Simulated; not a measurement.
# SbAsIO4Lu, r2SCAN: a self-consistent calculation at fixed positions

Program: an electronic-structure code (development build), plane waves with its own PAW datasets. The cell is a crystal's, with a point defect. It was generated, and needn't be a real material.

## Input

Lengths are in Å, energies in eV and positions fractional. Keys for the starting density, mixing and convergence are left out.

```yaml
crystal:
  lattice:
    - [3.818302, -0.05623, 0.058328]
    - [-0.05623, 3.654389, 0.081431]
    - [0.143797, 0.200755, 9.444209]
  atoms:
    - { symbol: Sb, position: [0.458709, 0.565369, 0.735185] }
    - { symbol: As, position: [0.467235, 0.507508, 0.271034] }
    - { symbol: I, position: [0.951031, 0.971845, 0.493041] }
    - { symbol: O, position: [0.531598, 0.007276, 0.872115] }
    - { symbol: O, position: [0.035256, 0.548829, 0.838635] }
    - { symbol: O, position: [0.50408, 0.029168, 0.128908] }
    - { symbol: O, position: [0.965763, 0.492146, 0.123791] }
    - { symbol: Lu, position: [0.974639, 0.985216, 0.00075] }
kpoints:
  mp_grid: { grid: [5, 5, 2], shift: [0.5, 0.0, 0.0] }
magnetization:
  spin_polarized: false
scf:
  occupations: { method: fermi_dirac }
  lower_state_search: "off"
hamiltonian:
  pseudopotentials: { kind: paw }
  xc: r2scan
basis:
  ecutwfc: 500
```

## Result

- Free energy: -35911.7712 eV per cell, -4488.9714 eV per atom (its zero depends on the PAW datasets)
- Energy extrapolated to zero smearing: -35911.7711 eV per cell
- Valence electrons: 96
- k-points at the start of the run: 26
- Spin: not polarised

Electrons near each atom are the smooth valence density's integral over a sphere (radii in Å: Sb 1.40, As 1.40, I 1.40, O 0.95, Lu 1.40). The spheres may overlap, only waves up to 11 Å⁻¹ are summed, and the values aren't ionic charges.

| Atom | Electrons |
|---|---|
| Sb 1 | 13.25 |
| As 2 | 13.41 |
| I 3 | 15.12 |
| O 4 | 5.75 |
| O 5 | 5.84 |
| O 6 | 5.62 |
| O 7 | 5.66 |
| Lu 8 | 23.25 |

Long-wave Fourier components of the smooth valence density, as its integral over the cell times exp(-iG·r), in electrons:

| h k l | d, Å | Re | Im |
|---|---|---|---|
| 0 0 1 | 9.434 | 20.0 | -0.15 |
| 0 0 2 | 4.717 | 8.45 | 1.46 |
| 1 0 0 | 3.816 | 9.62 | 2.92 |
| 0 1 0 | 3.651 | 10.5 | 8.49 |
| 1 0 1 | 3.577 | 10.7 | 2.12 |
| 1 0 -1 | 3.499 | 7.73 | -0.26 |
| 0 1 1 | 3.456 | 5.33 | -0.26 |
| 0 1 -1 | 3.355 | 15.5 | -1.45 |
| 0 0 3 | 3.145 | -1.12 | -3.82 |
| 1 0 2 | 3.013 | 43.9 | 9.74 |
| 0 1 2 | 2.951 | 43.8 | -0.60 |
| 1 0 -2 | 2.922 | 41.0 | 10.7 |
| 0 1 -2 | 2.827 | 45.6 | -1.40 |
| 1 -1 0 | 2.680 | 23.7 | 8.45 |

This state isn't known to be the ground state.
